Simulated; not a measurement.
# Ge4Te4, r2SCAN: a self-consistent calculation at fixed positions

Program: an electronic-structure code (development build), plane waves with its own PAW datasets. The cell is a known structure type with other elements put in, at an estimated volume. It was generated, and needn't be a real material.

## Input

Lengths are in Å, energies in eV and positions fractional. Keys for the starting density, mixing and convergence are left out.

```yaml
crystal:
  lattice:
    - [4.67972, 0.0, 0.0]
    - [0.0, 4.0814, 0.0]
    - [0.0, 0.0, 11.528353]
  atoms:
    - { symbol: Ge, position: [0.106, 0.25, 0.879] }
    - { symbol: Ge, position: [0.394, 0.25, 0.379] }
    - { symbol: Ge, position: [0.606, 0.75, 0.621] }
    - { symbol: Ge, position: [0.894, 0.75, 0.121] }
    - { symbol: Te, position: [0.503, 0.25, 0.148] }
    - { symbol: Te, position: [0.997, 0.25, 0.648] }
    - { symbol: Te, position: [0.003, 0.75, 0.352] }
    - { symbol: Te, position: [0.497, 0.75, 0.852] }
kpoints:
  mp_grid: { grid: [4, 5, 2], shift: [0.0, 0.5, 0.5] }
magnetization:
  spin_polarized: false
scf:
  occupations: { method: fermi_dirac }
  lower_state_search: "off"
hamiltonian:
  pseudopotentials: { kind: paw }
  xc: r2scan
basis:
  ecutwfc: 500
```

## Result

- Free energy: -45190.8310 eV per cell, -5648.8539 eV per atom (its zero depends on the PAW datasets)
- Energy extrapolated to zero smearing: -45190.8302 eV per cell
- Valence electrons: 120
- k-points at the start of the run: 9
- Spin: not polarised

Electrons near each atom are the smooth valence density's integral over a sphere (radii in Å: Ge 1.40, Te 1.40). The spheres may overlap, only waves up to 11 Å⁻¹ are summed, and the values aren't ionic charges.

| Atom | Electrons |
|---|---|
| Ge 1 | 12.69 |
| Ge 2 | 12.69 |
| Ge 3 | 12.69 |
| Ge 4 | 12.69 |
| Te 5 | 14.14 |
| Te 6 | 14.14 |
| Te 7 | 14.14 |
| Te 8 | 14.14 |

Long-wave Fourier components of the smooth valence density, as its integral over the cell times exp(-iG·r), in electrons:

| h k l | d, Å | Re | Im |
|---|---|---|---|
| 0 0 2 | 5.764 | -12.8 | 0.00 |
| 1 0 1 | 4.336 | -2.84 | 0.00 |
| 1 0 -1 | 4.336 | -2.84 | 0.00 |
| 1 0 2 | 3.633 | 26.9 | 0.00 |
| 1 0 -2 | 3.633 | -26.9 | 0.00 |
| 0 1 2 | 3.331 | 1.41 | 0.00 |
| 0 1 -2 | 3.331 | -1.41 | 0.00 |
| 1 1 0 | 3.076 | -23.3 | 0.00 |
| 1 -1 0 | 3.076 | 23.3 | 0.00 |
| 1 1 1 | 2.972 | 50.6 | 0.00 |
| 1 1 -1 | 2.972 | -50.6 | 0.00 |
| 1 -1 1 | 2.972 | -50.6 | 0.00 |
| 1 -1 -1 | 2.972 | 50.6 | 0.00 |
| 1 0 3 | 2.970 | 15.4 | 0.00 |

This state isn't known to be the ground state.
